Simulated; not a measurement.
# Sb, r2SCAN: a self-consistent calculation at fixed positions

Program: an electronic-structure code (development build), plane waves with its own PAW datasets. The system is an isolated atom, molecule or cluster in a periodic box.

## Input

Lengths are in Å, energies in eV and positions fractional. Keys for the starting density, mixing and convergence are left out.

```yaml
crystal:
  lattice:
    - [11.808255, 0.0, 0.0]
    - [0.0, 11.500149, 0.0]
    - [0.0, 0.0, 8.295103]
  atoms:
    - { symbol: Sb, position: [0.888528, 0.517485, 0.323301] }
kpoints:
  mp_grid: { grid: [1, 1, 1], shift: [0.0, 0.0, 0.0] }
magnetization:
  spin_polarized: false
scf:
  occupations: { method: gaussian, width: 0.0652 }
  lower_state_search: "off"
hamiltonian:
  pseudopotentials: { kind: paw }
  xc: r2scan
basis:
  ecutwfc: 500
```

## Result

- Free energy: -6494.6901 eV per cell, -6494.6901 eV per atom (its zero depends on the PAW datasets)
- Energy extrapolated to zero smearing: -6494.6349 eV per cell
- Valence electrons: 15
- k-points at the start of the run: 1
- Spin: not polarised

Electrons near each atom are the smooth valence density's integral over a sphere (radii in Å: Sb 1.40). The spheres may overlap, only waves up to 11 Å⁻¹ are summed, and the values aren't ionic charges.

| Atom | Electrons |
|---|---|
| Sb 1 | 12.78 |

Long-wave Fourier components of the smooth valence density, as its integral over the cell times exp(-iG·r), in electrons:

| h k l | d, Å | Re | Im |
|---|---|---|---|
| 1 0 0 | 11.808 | 11.0 | 9.24 |
| 0 1 0 | 11.500 | -14.2 | 1.57 |
| 0 0 1 | 8.295 | -6.10 | -12.3 |
| 1 1 0 | 8.239 | -11.4 | -7.63 |
| 1 -1 0 | 8.239 | -9.44 | -9.92 |
| 1 0 1 | 6.788 | 3.13 | -12.8 |
| 1 0 -1 | 6.788 | -12.1 | 5.25 |
| 0 1 1 | 6.728 | 7.10 | 11.1 |
| 0 1 -1 | 6.728 | 4.52 | -12.3 |
| 2 0 0 | 5.904 | 2.14 | 12.5 |
| 1 1 1 | 5.845 | -1.64 | 12.5 |
| 1 1 -1 | 5.845 | 11.0 | -6.28 |
| 1 -1 1 | 5.845 | -4.33 | 11.9 |
| 1 -1 -1 | 5.845 | 12.1 | -3.73 |

This state isn't known to be the ground state.
